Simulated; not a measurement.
# I8, r2SCAN: a self-consistent calculation at fixed positions

Program: an electronic-structure code (development build), plane waves with its own PAW datasets. The cell is a known structure type with other elements put in, at an estimated volume, with no exact symmetry. It was generated, and needn't be a real material.

## Input

Lengths are in Å, energies in eV and positions fractional. Keys for the starting density, mixing and convergence are left out.

```yaml
crystal:
  lattice:
    - [6.35280855, -0.08092606, 0.00034676]
    - [-2.96585264, 7.68082902, 4.64303963]
    - [1.02129208, -3.90908091, 4.6369572]
  atoms:
    - { symbol: I, position: [0.017503, 0.17586, 0.865138] }
    - { symbol: I, position: [0.982162, 0.824791, 0.21021] }
    - { symbol: I, position: [0.300256, 0.174872, 0.177606] }
    - { symbol: I, position: [0.765915, 0.883694, 0.83292] }
    - { symbol: I, position: [0.275187, 0.44243, 0.724846] }
    - { symbol: I, position: [0.710843, 0.543139, 0.240641] }
    - { symbol: I, position: [0.223657, 0.818056, 0.469407] }
    - { symbol: I, position: [0.737293, 0.176889, 0.510936] }
kpoints:
  mp_grid: { grid: [3, 2, 3], shift: [0.0, 0.0, 0.5] }
magnetization:
  spin_polarized: false
scf:
  occupations: { method: fermi_dirac }
  lower_state_search: "off"
hamiltonian:
  pseudopotentials: { kind: paw }
  xc: r2scan
basis:
  ecutwfc: 500
```

## Result

- Free energy: -60220.9853 eV per cell, -7527.6232 eV per atom (its zero depends on the PAW datasets)
- Energy extrapolated to zero smearing: -60220.9747 eV per cell
- Valence electrons: 136
- k-points at the start of the run: 10
- Spin: not polarised

Electrons near each atom are the smooth valence density's integral over a sphere (radii in Å: I 1.40). The spheres may overlap, only waves up to 11 Å⁻¹ are summed, and the values aren't ionic charges.

| Atom | Electrons |
|---|---|
| I 1 | 15.01 |
| I 2 | 15.15 |
| I 3 | 15.03 |
| I 4 | 15.14 |
| I 5 | 15.08 |
| I 6 | 15.04 |
| I 7 | 15.22 |
| I 8 | 15.04 |

Long-wave Fourier components of the smooth valence density, as its integral over the cell times exp(-iG·r), in electrons:

| h k l | d, Å | Re | Im |
|---|---|---|---|
| 0 1 0 | 8.838 | 16.6 | -4.82 |
| 0 0 1 | 5.986 | -3.58 | -5.42 |
| 1 0 0 | 5.968 | 21.0 | 0.64 |
| 1 -1 0 | 5.822 | 25.4 | -3.06 |
| 0 1 -1 | 5.348 | -11.0 | -6.52 |
| 1 -1 1 | 4.713 | -21.8 | 4.53 |
| 0 1 1 | 4.639 | 16.1 | -2.93 |
| 1 0 1 | 4.502 | 11.5 | 5.38 |
| 0 2 0 | 4.419 | -16.8 | 3.82 |
| 1 1 0 | 4.375 | 9.12 | 11.6 |
| 1 -2 0 | 4.206 | -26.8 | 2.86 |
| 1 0 -1 | 3.996 | 6.96 | 0.18 |
| 1 -2 1 | 3.884 | 29.3 | 11.7 |
| 0 2 -1 | 3.846 | 19.9 | -11.9 |

This state isn't known to be the ground state.
